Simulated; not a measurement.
# Cd6Tm2, PBE: a self-consistent calculation at fixed positions

Program: an electronic-structure code (development build), plane waves with its own PAW datasets. The cell is strained, with displaced atoms. It was generated, and needn't be a real material.

## Input

Lengths are in Å, energies in eV and positions fractional. Keys for the starting density, mixing and convergence are left out.

```yaml
crystal:
  lattice:
    - [3.669896, 5.499257, -0.00087]
    - [3.543514, -5.414705, 0.060922]
    - [-0.040539, 0.027907, -4.944212]
  atoms:
    - { symbol: Cd, position: [0.833542, 0.1815, 0.766846] }
    - { symbol: Cd, position: [0.176493, 0.800986, 0.252212] }
    - { symbol: Cd, position: [0.283304, 0.12066, 0.765483] }
    - { symbol: Cd, position: [0.7007, 0.896032, 0.257837] }
    - { symbol: Cd, position: [0.14031, 0.325662, 0.258462] }
    - { symbol: Cd, position: [0.880371, 0.698577, 0.757875] }
    - { symbol: Tm, position: [0.36183, 0.636469, 0.737424] }
    - { symbol: Tm, position: [0.638156, 0.356394, 0.289725] }
kpoints:
  mp_grid: { grid: [3, 3, 4], shift: [0.0, 0.0, 0.0] }
magnetization:
  spin_polarized: false
scf:
  occupations: { method: fermi_dirac }
  lower_state_search: "off"
hamiltonian:
  pseudopotentials: { kind: paw }
  xc: pbe
basis:
  ecutwfc: 420
```

## Result

- Free energy: -75351.6364 eV per cell, -9418.9545 eV per atom (its zero depends on the PAW datasets)
- Energy extrapolated to zero smearing: -75351.2185 eV per cell
- Valence electrons: 166
- k-points at the start of the run: 19
- Spin: not polarised

Electrons near each atom are the smooth valence density's integral over a sphere (radii in Å: Cd 1.40, Tm 1.40). The spheres may overlap, only waves up to 11 Å⁻¹ are summed, and the values aren't ionic charges.

| Atom | Electrons |
|---|---|
| Cd 1 | 18.76 |
| Cd 2 | 18.77 |
| Cd 3 | 18.76 |
| Cd 4 | 18.76 |
| Cd 5 | 18.79 |
| Cd 6 | 18.76 |
| Tm 7 | 20.86 |
| Tm 8 | 20.83 |

Long-wave Fourier components of the smooth valence density, as its integral over the cell times exp(-iG·r), in electrons:

| h k l | d, Å | Re | Im |
|---|---|---|---|
| 1 0 0 | 6.082 | 5.74 | -2.60 |
| 0 1 0 | 5.952 | 0.32 | -0.23 |
| 1 -1 0 | 5.456 | -0.36 | 3.83 |
| 0 0 1 | 4.944 | -4.06 | 0.40 |
| 1 0 -1 | 3.850 | -2.38 | -5.19 |
| 0 1 -1 | 3.841 | 11.5 | -1.03 |
| 1 0 1 | 3.822 | 11.2 | 1.76 |
| 0 1 1 | 3.766 | -1.77 | 2.33 |
| 1 -1 1 | 3.685 | -1.08 | 6.75 |
| 1 -1 -1 | 3.642 | 2.69 | -4.85 |
| 1 1 0 | 3.606 | 11.8 | 5.52 |
| 2 -1 0 | 3.278 | 0.05 | -3.09 |
| 1 -2 0 | 3.217 | -0.63 | 4.01 |
| 2 0 0 | 3.041 | -45.4 | -1.20 |

This state isn't known to be the ground state.
